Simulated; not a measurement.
# YPd2Si2, PBE: a self-consistent calculation at fixed positions

Program: an electronic-structure code (development build), plane waves with its own PAW datasets. The cell is strained, with displaced atoms. It was generated, and needn't be a real material.

## Input

Lengths are in Å, energies in eV and positions fractional. Keys for the starting density, mixing and convergence are left out.

```yaml
crystal:
  lattice:
    - [0.009022, 4.194846, -0.031008]
    - [4.151658, 0.009022, -0.029033]
    - [2.114975, 2.138926, -5.097732]
  atoms:
    - { symbol: "Y", position: [0.001683, 0.001396, 0.996297] }
    - { symbol: Pd, position: [0.755264, 0.245794, 0.503572] }
    - { symbol: Pd, position: [0.242105, 0.779881, 0.497075] }
    - { symbol: Si, position: [0.37193, 0.377194, 0.258033] }
    - { symbol: Si, position: [0.631055, 0.633261, 0.74434] }
kpoints:
  mp_grid: { grid: [5, 5, 4], shift: [0.5, 0.0, 0.0] }
magnetization:
  spin_polarized: false
scf:
  occupations: { method: gaussian, width: 0.0591 }
  lower_state_search: "off"
hamiltonian:
  pseudopotentials: { kind: paw }
  xc: pbe
basis:
  ecutwfc: 420
```

## Result

- Free energy: -19070.4157 eV per cell, -3814.0831 eV per atom (its zero depends on the PAW datasets)
- Energy extrapolated to zero smearing: -19070.4136 eV per cell
- Valence electrons: 55
- k-points at the start of the run: 51
- Spin: not polarised

Electrons near each atom are the smooth valence density's integral over a sphere (radii in Å: Y 1.40, Pd 1.40, Si 1.40). The spheres may overlap, only waves up to 11 Å⁻¹ are summed, and the values aren't ionic charges.

| Atom | Electrons |
|---|---|
| Y 1 | 8.78 |
| Pd 2 | 17.60 |
| Pd 3 | 17.61 |
| Si 4 | 3.66 |
| Si 5 | 3.64 |

Long-wave Fourier components of the smooth valence density, as its integral over the cell times exp(-iG·r), in electrons:

| h k l | d, Å | Re | Im |
|---|---|---|---|
| 0 0 1 | 5.067 | -22.7 | 0.25 |
| 1 0 1 | 3.896 | 2.39 | 0.12 |
| 0 1 1 | 3.860 | 1.73 | 0.41 |
| 1 0 0 | 3.856 | 5.26 | -0.04 |
| 0 1 0 | 3.823 | 7.01 | -0.21 |
| 1 1 1 | 2.957 | -15.9 | 1.64 |
| 1 -1 0 | 2.944 | -15.6 | -1.99 |
| 1 0 2 | 2.650 | 7.20 | 0.14 |
| 0 1 2 | 2.638 | 6.80 | 0.01 |
| 1 0 -1 | 2.612 | 4.91 | -0.15 |
| 0 1 -1 | 2.603 | 2.67 | 0.05 |
| 1 1 2 | 2.576 | 24.4 | -1.43 |
| 1 -1 1 | 2.546 | 23.8 | 1.81 |
| 1 -1 -1 | 2.545 | 23.9 | 1.71 |

This state isn't known to be the ground state.
